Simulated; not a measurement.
# F6MoNa, LDA +U: a self-consistent calculation at fixed positions

Program: an electronic-structure code (development build), plane waves with its own PAW datasets. The cell is strained, with displaced atoms. It was generated, and needn't be a real material.

## Input

Lengths are in Å, energies in eV and positions fractional. Keys for the starting density, mixing and convergence are left out.

```yaml
crystal:
  lattice:
    - [-0.055577, 4.329249, 4.148255]
    - [4.140614, -0.071383, 4.164061]
    - [4.001944, 4.206385, 0.067287]
  atoms:
    - { symbol: F, position: [0.793966, 0.217194, 0.215626] }
    - { symbol: F, position: [0.196641, 0.79016, 0.2007] }
    - { symbol: F, position: [0.232314, 0.773569, 0.796859] }
    - { symbol: F, position: [0.794306, 0.212365, 0.773882] }
    - { symbol: F, position: [0.223945, 0.219214, 0.779504] }
    - { symbol: F, position: [0.77846, 0.793092, 0.207518] }
    - { symbol: Mo, position: [0.003186, 0.986504, 0.006076] }
    - { symbol: Na, position: [0.482026, 0.512005, 0.502842] }
kpoints:
  mp_grid: { grid: [4, 4, 4], shift: [0.0, 0.0, 0.0] }
magnetization:
  spin_polarized: true
  magnetic_field: -161.18
scf:
  occupations: { method: fermi_dirac }
hamiltonian:
  pseudopotentials: { kind: paw }
  xc: lda
  hubbard:
    projectors: all-electron-ortho-atomic
    sites: [{ species: Mo, l: d, u_eff: 3.8 }]
basis:
  ecutwfc: 420
```

## Result

- Free energy: -11070.3537 eV per cell, -1383.7942 eV per atom (its zero depends on the PAW datasets)
- Energy extrapolated to zero smearing: -11070.3529 eV per cell
- Valence electrons: 65
- k-points at the start of the run: 36
- Spin: collinear
- Total spin moment of the cell: about -1.0 μB

Electrons near each atom are the smooth valence density's integral over a sphere (radii in Å: F 0.96, Mo 1.40, Na 1.40). The spheres may overlap, only waves up to 11 Å⁻¹ are summed, and the values aren't ionic charges. The spin moments are the program's own, from other spheres that don't overlap.

| Atom | Electrons | Spin moment, μB |
|---|---|---|
| F 1 | 6.78 | -0.02 |
| F 2 | 6.89 | -0.02 |
| F 3 | 6.84 | -0.03 |
| F 4 | 6.72 | -0.01 |
| F 5 | 6.76 | -0.03 |
| F 6 | 6.84 | -0.04 |
| Mo 7 | 15.45 | -0.39 |
| Na 8 | 8.26 | 0.00 |

Eigenvalues of the Hubbard occupation matrices (spin up; spin down):

- Mo 7 4d: 0.25 0.28 0.29 0.33 0.34; 0.29 0.30 0.34 0.35 0.96

Long-wave Fourier components of the smooth valence density, as the integral over the cell of the density times exp(-iG·r), in electrons:

| h k l | d, Å | Re | Im |
|---|---|---|---|
| 0 1 0 | 4.904 | 11.1 | 1.18 |
| 1 0 0 | 4.875 | 11.3 | -1.12 |
| 1 1 1 | 4.795 | 11.6 | 0.20 |
| 0 0 1 | 4.691 | 11.6 | 0.11 |
| 1 0 1 | 4.300 | 31.4 | -2.12 |
| 1 1 0 | 4.122 | 30.1 | 0.99 |
| 0 1 1 | 4.095 | 30.2 | 0.79 |
| 1 -1 0 | 3.037 | 5.59 | 1.61 |
| 2 1 1 | 2.995 | 5.62 | -2.00 |
| 0 1 -1 | 2.956 | 5.32 | 2.88 |
| 1 2 1 | 2.936 | 4.82 | 2.51 |
| 1 1 2 | 2.899 | 5.92 | -0.12 |
| 1 0 -1 | 2.876 | 4.74 | 1.34 |
| 2 0 1 | 2.609 | -4.58 | -3.13 |

This state isn't known to be the ground state.
